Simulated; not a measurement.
# Re4Mn4O16F, a composed functional: a self-consistent calculation at fixed positions

Program: an electronic-structure code (development build), plane waves with its own PAW datasets. The cell is a crystal's, with a point defect. It was generated, and needn't be a real material.

## Input

Lengths are in Å, energies in eV and positions fractional. Keys for the starting density, mixing and convergence are left out.

```yaml
crystal:
  lattice:
    - [9.733785, 0.14357, 0.215547]
    - [0.084186, 5.748037, 0.039541]
    - [-0.134225, 0.031968, 4.93197]
  atoms:
    - { symbol: Re, position: [0.009911, 0.191295, 0.269577] }
    - { symbol: Re, position: [0.517217, 0.180088, 0.227869] }
    - { symbol: Re, position: [0.984778, 0.842412, 0.739018] }
    - { symbol: Re, position: [0.495, 0.822247, 0.74621] }
    - { symbol: Mn, position: [0.24554, 0.691835, 0.248776] }
    - { symbol: Mn, position: [0.755983, 0.662621, 0.232942] }
    - { symbol: Mn, position: [0.251513, 0.284627, 0.74381] }
    - { symbol: Mn, position: [0.757251, 0.352672, 0.751153] }
    - { symbol: O, position: [0.097531, 0.119427, 0.939518] }
    - { symbol: O, position: [0.604084, 0.107985, 0.950368] }
    - { symbol: O, position: [0.375588, 0.099392, 0.581085] }
    - { symbol: O, position: [0.892969, 0.097945, 0.54886] }
    - { symbol: O, position: [0.395141, 0.91476, 0.066566] }
    - { symbol: O, position: [0.885437, 0.893303, 0.076183] }
    - { symbol: O, position: [0.104104, 0.907127, 0.440337] }
    - { symbol: O, position: [0.600137, 0.899433, 0.437675] }
    - { symbol: O, position: [0.140115, 0.349512, 0.382194] }
    - { symbol: O, position: [0.636799, 0.385215, 0.384256] }
    - { symbol: O, position: [0.374726, 0.396493, 0.105597] }
    - { symbol: O, position: [0.87887, 0.33824, 0.081903] }
    - { symbol: O, position: [0.370264, 0.639785, 0.622776] }
    - { symbol: O, position: [0.841577, 0.631807, 0.604543] }
    - { symbol: O, position: [0.113775, 0.620963, 0.877342] }
    - { symbol: O, position: [0.639353, 0.648148, 0.903955] }
    - { symbol: F, position: [0.490993, 0.279874, 0.781792] }
kpoints:
  mp_grid: { grid: [2, 3, 4], shift: [0.0, 0.0, 0.0] }
magnetization:
  spin_polarized: false
scf:
  occupations: { method: fermi_dirac }
  lower_state_search: "off"
hamiltonian:
  pseudopotentials: { kind: paw }
  xc:
    exchange: { pbe: { weight: 1.0, kappa: 0.847, mu: 0.2052 } }
    correlation: pbesol
total_charge: 2
basis:
  ecutwfc: 420
```

## Result

- Free energy: -68941.8770 eV per cell, -2757.6751 eV per atom (its zero depends on the PAW datasets)
- Energy extrapolated to zero smearing: -68941.3613 eV per cell
- Valence electrons: 221
- k-points at the start of the run: 14
- Spin: not polarised

Electrons near each atom are the smooth valence density's integral over a sphere (radii in Å: Re 1.40, Mn 1.40, O 0.95, F 0.96). The spheres may overlap, only waves up to 11 Å⁻¹ are summed, and the values aren't ionic charges.

| Atom | Electrons |
|---|---|
| Re 1 | 15.25 |
| Re 2 | 14.73 |
| Re 3 | 14.24 |
| Re 4 | 14.64 |
| Mn 5 | 14.01 |
| Mn 6 | 14.47 |
| Mn 7 | 14.57 |
| Mn 8 | 14.40 |
| O 9 | 5.70 |
| O 10 | 5.92 |
| O 11 | 5.67 |
| O 12 | 5.80 |
| O 13 | 5.68 |
| O 14 | 5.64 |
| O 15 | 5.74 |
| O 16 | 5.71 |
| O 17 | 5.83 |
| O 18 | 5.66 |
| O 19 | 5.60 |
| O 20 | 5.75 |
| O 21 | 5.70 |
| O 22 | 5.63 |
| O 23 | 5.58 |
| O 24 | 5.68 |
| F 25 | 6.77 |

Long-wave Fourier components of the smooth valence density, as its integral over the cell times exp(-iG·r), in electrons:

| h k l | d, Å | Re | Im |
|---|---|---|---|
| 1 0 0 | 9.733 | -5.25 | 2.11 |
| 0 1 0 | 5.746 | 4.21 | -8.09 |
| 1 1 0 | 5.013 | -1.70 | -3.54 |
| 0 0 1 | 4.933 | 2.63 | 6.30 |
| 1 -1 0 | 4.885 | 5.66 | -9.59 |
| 2 0 0 | 4.866 | 5.91 | 1.89 |
| 1 0 -1 | 4.410 | -5.24 | 8.96 |
| 1 0 1 | 4.391 | -3.55 | -3.49 |
| 2 1 0 | 3.769 | 40.9 | -7.42 |
| 0 1 1 | 3.768 | 0.53 | -1.69 |
| 0 1 -1 | 3.719 | -5.29 | -2.42 |
| 2 -1 0 | 3.660 | 47.8 | 7.73 |
| 1 1 1 | 3.532 | -3.47 | 0.87 |
| 1 1 -1 | 3.501 | -1.27 | 7.28 |

This state isn't known to be the ground state.
